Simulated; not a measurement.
# Na3Te2C4, r2SCAN: a self-consistent calculation at fixed positions

Program: an electronic-structure code (development build), plane waves with its own PAW datasets. The cell is a crystal's, with a point defect. It was generated, and needn't be a real material.

## Input

Lengths are in Å, energies in eV and positions fractional. Keys for the starting density, mixing and convergence are left out.

```yaml
crystal:
  lattice:
    - [0.067404, 5.872143, 5.882836]
    - [2.903967, -3.02537, 3.064391]
    - [3.010596, 3.112387, -3.083999]
  atoms:
    - { symbol: Na, position: [0.870854, 0.382491, 0.628631] }
    - { symbol: Na, position: [0.124135, 0.637997, 0.385636] }
    - { symbol: Na, position: [0.6233, 0.117523, 0.864963] }
    - { symbol: Te, position: [0.249447, 0.244883, 0.746208] }
    - { symbol: Te, position: [0.744495, 0.750818, 0.244722] }
    - { symbol: C, position: [0.446132, 0.449473, 0.551023] }
    - { symbol: C, position: [0.949866, 0.941011, 0.052613] }
    - { symbol: C, position: [0.051419, 0.051682, 0.948181] }
    - { symbol: C, position: [0.552805, 0.551347, 0.452647] }
kpoints:
  mp_grid: { grid: [2, 4, 4], shift: [0.5, 0.5, 0.5] }
magnetization:
  spin_polarized: false
scf:
  occupations: { method: fermi_dirac }
  lower_state_search: "off"
hamiltonian:
  pseudopotentials: { kind: paw }
  xc: r2scan
total_charge: 2
basis:
  ecutwfc: 500
```

## Result

- Free energy: -19463.0175 eV per cell, -2162.5575 eV per atom (its zero depends on the PAW datasets)
- Energy extrapolated to zero smearing: -19462.9206 eV per cell
- Valence electrons: 73
- k-points at the start of the run: 16
- Spin: not polarised

Electrons near each atom are the smooth valence density's integral over a sphere (radii in Å: Na 1.40, Te 1.40, C 1.06). The spheres may overlap, only waves up to 11 Å⁻¹ are summed, and the values aren't ionic charges.

| Atom | Electrons |
|---|---|
| Na 1 | 8.12 |
| Na 2 | 8.10 |
| Na 3 | 8.10 |
| Te 4 | 13.75 |
| Te 5 | 13.83 |
| C 6 | 4.05 |
| C 7 | 4.04 |
| C 8 | 4.03 |
| C 9 | 4.07 |

Long-wave Fourier components of the smooth valence density, as its integral over the cell times exp(-iG·r), in electrons:

| h k l | d, Å | Re | Im |
|---|---|---|---|
| 1 0 0 | 8.311 | 5.30 | 5.99 |
| 0 0 1 | 4.946 | -5.90 | 6.26 |
| 0 1 0 | 4.832 | -4.50 | -4.23 |
| 0 1 -1 | 4.343 | -14.1 | -6.89 |
| 1 0 1 | 4.273 | 13.6 | 0.94 |
| 1 0 -1 | 4.227 | -13.6 | 7.64 |
| 1 1 0 | 4.204 | -13.9 | 6.64 |
| 2 0 0 | 4.156 | -13.9 | -8.24 |
| 1 -1 0 | 4.151 | 13.2 | -0.92 |
| 1 1 -1 | 3.852 | -5.46 | 5.05 |
| 1 -1 1 | 3.846 | 6.04 | -5.01 |
| 2 0 1 | 3.201 | -4.52 | -4.22 |
| 2 1 0 | 3.173 | 5.69 | -5.40 |
| 2 0 -1 | 3.162 | 5.07 | -3.91 |

This state isn't known to be the ground state.
